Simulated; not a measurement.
# Cs2Br6Sn, PBE: a self-consistent calculation at fixed positions

Program: an electronic-structure code (development build), plane waves with its own PAW datasets. The cell is a known structure type with other elements put in, then strained and with its atoms displaced. It was generated, and needn't be a real material.

## Input

Lengths are in Å, energies in eV and positions fractional. Keys for the starting density, mixing and convergence are left out.

```yaml
crystal:
  lattice:
    - [0.261121, 5.560784, 5.569722]
    - [5.843929, 0.125715, 5.705128]
    - [5.61865, 5.470911, 0.350994]
  atoms:
    - { symbol: Cs, position: [0.238781, 0.251346, 0.254793] }
    - { symbol: Cs, position: [0.749746, 0.751025, 0.745324] }
    - { symbol: Br, position: [0.769483, 0.247192, 0.231571] }
    - { symbol: Br, position: [0.264079, 0.762117, 0.223099] }
    - { symbol: Br, position: [0.248354, 0.748356, 0.775137] }
    - { symbol: Br, position: [0.766467, 0.22675, 0.756405] }
    - { symbol: Br, position: [0.246368, 0.241504, 0.765391] }
    - { symbol: Br, position: [0.776158, 0.749749, 0.23858] }
    - { symbol: Sn, position: [0.993693, 0.989403, 0.998041] }
kpoints:
  mp_grid: { grid: [3, 3, 3], shift: [0.5, 0.0, 0.0] }
magnetization:
  spin_polarized: false
scf:
  occupations: { method: fermi_dirac }
  lower_state_search: "off"
hamiltonian:
  pseudopotentials: { kind: paw }
  xc: pbe
basis:
  ecutwfc: 420
```

## Result

- Free energy: -34075.7286 eV per cell, -3786.1921 eV per atom (its zero depends on the PAW datasets)
- Energy extrapolated to zero smearing: -34075.7279 eV per cell
- Valence electrons: 74
- k-points at the start of the run: 14
- Spin: not polarised

Electrons near each atom are the smooth valence density's integral over a sphere (radii in Å: Cs 1.40, Br 1.40, Sn 1.40). The spheres may overlap, only waves up to 11 Å⁻¹ are summed, and the values aren't ionic charges.

| Atom | Electrons |
|---|---|
| Cs 1 | 6.68 |
| Cs 2 | 6.68 |
| Br 3 | 6.04 |
| Br 4 | 6.05 |
| Br 5 | 6.09 |
| Br 6 | 6.09 |
| Br 7 | 6.04 |
| Br 8 | 6.11 |
| Sn 9 | 12.15 |

Long-wave Fourier components of the smooth valence density, as its integral over the cell times exp(-iG·r), in electrons:

| h k l | d, Å | Re | Im |
|---|---|---|---|
| 1 1 1 | 6.636 | 13.2 | 1.16 |
| 0 1 0 | 6.434 | 13.6 | 0.80 |
| 1 0 0 | 6.236 | 14.2 | 0.24 |
| 0 0 1 | 6.096 | 15.1 | 0.17 |
| 0 1 1 | 5.584 | 9.81 | 2.33 |
| 1 0 1 | 5.450 | 9.75 | -1.23 |
| 1 1 0 | 5.443 | 9.71 | 0.22 |
| 1 2 1 | 4.081 | 10.3 | 3.06 |
| 2 1 1 | 3.929 | 10.2 | 2.99 |
| 1 1 2 | 3.908 | 10.4 | 1.09 |
| 1 -1 0 | 3.893 | 10.3 | 1.01 |
| 0 1 -1 | 3.778 | 10.2 | 0.64 |
| 1 0 -1 | 3.738 | 10.1 | 0.05 |
| 1 2 2 | 3.454 | 6.83 | 1.88 |

This state isn't known to be the ground state.
